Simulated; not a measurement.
# SnSbAu2Na4, r2SCAN0: a self-consistent calculation at fixed positions

Program: an electronic-structure code (development build), plane waves with its own PAW datasets. The cell is a crystal's, with a point defect. It was generated, and needn't be a real material.

## Input

Lengths are in Å, energies in eV and positions fractional. Keys for the starting density, mixing and convergence are left out.

```yaml
crystal:
  lattice:
    - [4.503461, 3.571483, 0.030382]
    - [4.588379, -3.675682, -0.249193]
    - [0.137738, -0.215947, -5.803685]
  atoms:
    - { symbol: Sn, position: [0.204371, 0.803297, 0.754297] }
    - { symbol: Sb, position: [0.792013, 0.207684, 0.248062] }
    - { symbol: Au, position: [0.492405, 0.499991, 0.008424] }
    - { symbol: Au, position: [0.498773, 0.4949, 0.500785] }
    - { symbol: Na, position: [0.661649, 0.973866, 0.74235] }
    - { symbol: Na, position: [0.334715, 0.030681, 0.255314] }
    - { symbol: Na, position: [0.994192, 0.646956, 0.250217] }
    - { symbol: Na, position: [0.016492, 0.341332, 0.758467] }
kpoints:
  mp_grid: { grid: [2, 2, 2], shift: [0, 0, 0] }
magnetization:
  spin_polarized: false
scf:
  occupations: { method: fermi_dirac }
hamiltonian:
  pseudopotentials: { kind: paw }
  xc: r2scan0
basis:
  ecutwfc: 500
```

## Result

The hybrid ran on the mesh above. Its free energy and density were then corrected to a 3×3×3 mesh, by adding the change that an r2SCAN run showed between the two meshes.

- Free energy: -44814.6332 eV per cell, -5601.8292 eV per atom (its zero depends on the PAW datasets)
- Valence electrons: 103
- k-points at the start of the run: 8
- Spin: not polarised

Electrons near each atom are the smooth valence density's integral over a sphere (radii in Å: Sn 1.40, Sb 1.40, Au 1.40, Na 1.40). The spheres may overlap, only waves up to 11 Å⁻¹ are summed, and the values aren't ionic charges.

| Atom | Electrons |
|---|---|
| Sn 1 | 12.41 |
| Sb 2 | 13.31 |
| Au 3 | 18.07 |
| Au 4 | 17.91 |
| Na 5 | 8.30 |
| Na 6 | 8.29 |
| Na 7 | 8.28 |
| Na 8 | 8.28 |

Long-wave Fourier components of the smooth valence density, as its integral over the cell times exp(-iG·r), in electrons:

| h k l | d, Å | Re | Im |
|---|---|---|---|
| 0 0 1 | 5.786 | 0.20 | -1.66 |
| 0 1 0 | 5.714 | -19.2 | -2.17 |
| 1 0 0 | 5.601 | -18.5 | -0.65 |
| 1 1 0 | 4.541 | 33.2 | 0.84 |
| 0 1 1 | 4.258 | -11.9 | 1.94 |
| 1 0 -1 | 4.085 | -7.97 | -1.36 |
| 1 0 1 | 3.967 | 9.47 | -0.34 |
| 0 1 -1 | 3.897 | 9.76 | -1.36 |
| 1 1 1 | 3.656 | 1.38 | -1.69 |
| 1 -1 0 | 3.615 | -1.89 | 0.39 |
| 1 1 -1 | 3.494 | -0.39 | 1.10 |
| 1 -1 -1 | 3.175 | 14.2 | 0.03 |
| 1 -1 1 | 2.968 | -14.7 | 1.99 |
| 0 0 2 | 2.893 | -19.9 | -0.60 |

This state isn't known to be the ground state.
